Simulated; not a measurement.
# Si4Nd2Co4, PBE: a self-consistent calculation at fixed positions

Program: an electronic-structure code (development build), plane waves with its own PAW datasets. The cell matches entry 1521865 of the Crystallography Open Database, at 1.000 times its volume per atom.

## Input

Lengths are in Å, energies in eV and positions fractional. Keys for the starting density, mixing and convergence are left out.

```yaml
crystal:
  lattice:
    - [-1.98021845, 1.98021845, 4.95554669]
    - [1.98021845, -1.98021845, 4.95554669]
    - [3.96043691, 3.96043691, -9.91109337]
  atoms:
    - { symbol: Si, position: [0.38, 0.38, 0.0] }
    - { symbol: Si, position: [0.38, 0.38, 0.5] }
    - { symbol: Si, position: [0.62, 0.62, 0.0] }
    - { symbol: Si, position: [0.62, 0.62, 0.5] }
    - { symbol: Nd, position: [0.0, 0.0, 0.0] }
    - { symbol: Nd, position: [0.0, 0.0, 0.5] }
    - { symbol: Co, position: [0.75, 0.25, 0.25] }
    - { symbol: Co, position: [0.75, 0.25, 0.75] }
    - { symbol: Co, position: [0.25, 0.75, 0.25] }
    - { symbol: Co, position: [0.25, 0.75, 0.75] }
kpoints:
  mp_grid: { grid: [5, 5, 3], shift: [0.0, 0.0, 0.0] }
magnetization:
  spin_polarized: true
scf:
  occupations: { method: fermi_dirac }
hamiltonian:
  pseudopotentials: { kind: paw }
  xc: pbe
basis:
  ecutwfc: 420
```

## Result

- Free energy: -37716.7980 eV per cell, -3771.6798 eV per atom (its zero depends on the PAW datasets)
- Energy extrapolated to zero smearing: -37716.6102 eV per cell
- Valence electrons: 112
- k-points at the start of the run: 38 (the crystal's symmetry wasn't imposed)
- Spin: collinear
- Total spin moment of the cell: about 6.6 μB

Electrons near each atom are the smooth valence density's integral over a sphere (radii in Å: Si 1.40, Nd 1.40, Co 1.39). The spheres may overlap, only waves up to 11 Å⁻¹ are summed, and the values aren't ionic charges. The spin moments are the program's own, from other spheres that don't overlap.

| Atom | Electrons | Spin moment, μB |
|---|---|---|
| Si 1 | 3.73 | 0.00 |
| Si 2 | 3.73 | 0.00 |
| Si 3 | 3.73 | 0.00 |
| Si 4 | 3.73 | 0.00 |
| Nd 5 | 11.63 | 3.11 |
| Nd 6 | 11.63 | 3.11 |
| Co 7 | 16.85 | 0.01 |
| Co 8 | 16.85 | 0.01 |
| Co 9 | 16.85 | 0.01 |
| Co 10 | 16.85 | 0.01 |

Long-wave Fourier components of the smooth valence density, as its integral over the cell times exp(-iG·r), in electrons:

| h k l | d, Å | Re | Im |
|---|---|---|---|
| 1 1 -2 | 4.955 | -39.3 | 0.00 |
| 0 1 0 | 3.678 | 11.4 | 0.00 |
| 1 0 0 | 3.678 | 11.4 | 0.00 |
| 1 0 -2 | 3.678 | 11.4 | 0.00 |
| 0 1 -2 | 3.678 | 11.4 | 0.00 |
| 0 0 2 | 2.800 | -33.3 | 0.00 |
| 1 -1 0 | 2.800 | -33.3 | 0.00 |
| 1 2 -2 | 2.537 | 11.8 | 0.00 |
| 2 1 -2 | 2.537 | 11.8 | 0.00 |
| 2 1 -4 | 2.537 | 11.8 | 0.00 |
| 1 2 -4 | 2.537 | 11.8 | 0.00 |
| 2 2 -4 | 2.478 | 52.5 | 0.00 |
| 1 1 0 | 2.438 | 54.1 | 0.00 |
| 1 1 -4 | 2.438 | 54.1 | 0.00 |

This state isn't known to be the ground state. An open f shell has many self-consistent states, and a run often ends in a higher one.
